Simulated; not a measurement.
# LaIr3B2, a composed functional: a self-consistent calculation at fixed positions

Program: an electronic-structure code (development build), plane waves with its own PAW datasets. The cell is a slab in vacuum. It was generated, and needn't be a real material.

## Input

Lengths are in Å, energies in eV and positions fractional. Keys for the starting density, mixing and convergence are left out.

```yaml
crystal:
  lattice:
    - [3.148991, 0.0, 0.0]
    - [-0.001736, -5.602207, 0.0]
    - [0.0, 0.0, 20.31998347]
  atoms:
    - { symbol: La, position: [0.014, 0.576294, 0.57366474] }
    - { symbol: Ir, position: [0.536574, 0.813056, 0.46129198] }
    - { symbol: Ir, position: [0.482854, 0.344925, 0.45896539] }
    - { symbol: Ir, position: [0.544616, 0.085665, 0.58169257] }
    - { symbol: B, position: [0.968413, 0.581108, 0.41830743] }
    - { symbol: B, position: [0.027332, 0.099411, 0.50617265] }
kpoints:
  mp_grid: { grid: [6, 3, 1], shift: [0.0, 0.0, 0.0] }
magnetization:
  spin_polarized: false
scf:
  occupations: { method: fermi_dirac }
hamiltonian:
  pseudopotentials: { kind: paw }
  xc: { exchange: { rpbe: 0.13, b88: 0.87 }, correlation: pbesol }
efield:
  axis: 3
  dipole_correction: true
basis:
  ecutwfc: 420
```

## Result

- Free energy: -42556.5781 eV per cell, -7092.7630 eV per atom (its zero depends on the PAW datasets)
- Energy extrapolated to zero smearing: -42556.4921 eV per cell
- Valence electrons: 68
- k-points at the start of the run: 10
- Spin: not polarised

Electrons near each atom are the smooth valence density's integral over a sphere (radii in Å: La 1.40, Ir 1.40, B 1.15). The spheres may overlap, only waves up to 11 Å⁻¹ are summed, and the values aren't ionic charges.

| Atom | Electrons |
|---|---|
| La 1 | 8.36 |
| Ir 2 | 16.05 |
| Ir 3 | 16.10 |
| Ir 4 | 15.94 |
| B 5 | 2.77 |
| B 6 | 2.91 |

Long-wave Fourier components of the smooth valence density, as its integral over the cell times exp(-iG·r), in electrons:

| h k l | d, Å | Re | Im |
|---|---|---|---|
| 0 0 1 | 20.320 | -62.2 | 3.34 |
| 0 0 2 | 10.160 | 46.9 | -4.03 |
| 0 0 3 | 6.773 | -26.9 | 0.85 |
| 0 1 0 | 5.602 | 2.88 | -2.73 |
| 0 1 1 | 5.401 | 0.51 | 7.09 |
| 0 1 -1 | 5.401 | -5.15 | -2.59 |
| 0 0 4 | 5.080 | 7.79 | 5.48 |
| 0 1 2 | 4.906 | -3.89 | -9.17 |
| 0 1 -2 | 4.906 | 5.65 | 7.19 |
| 0 1 3 | 4.317 | 6.19 | 8.58 |
| 0 1 -3 | 4.317 | -4.43 | -9.75 |
| 0 0 5 | 4.064 | 6.43 | -12.9 |
| 0 1 4 | 3.763 | -6.84 | -5.85 |
| 0 1 -4 | 3.763 | 2.15 | 9.77 |

This state isn't known to be the ground state.
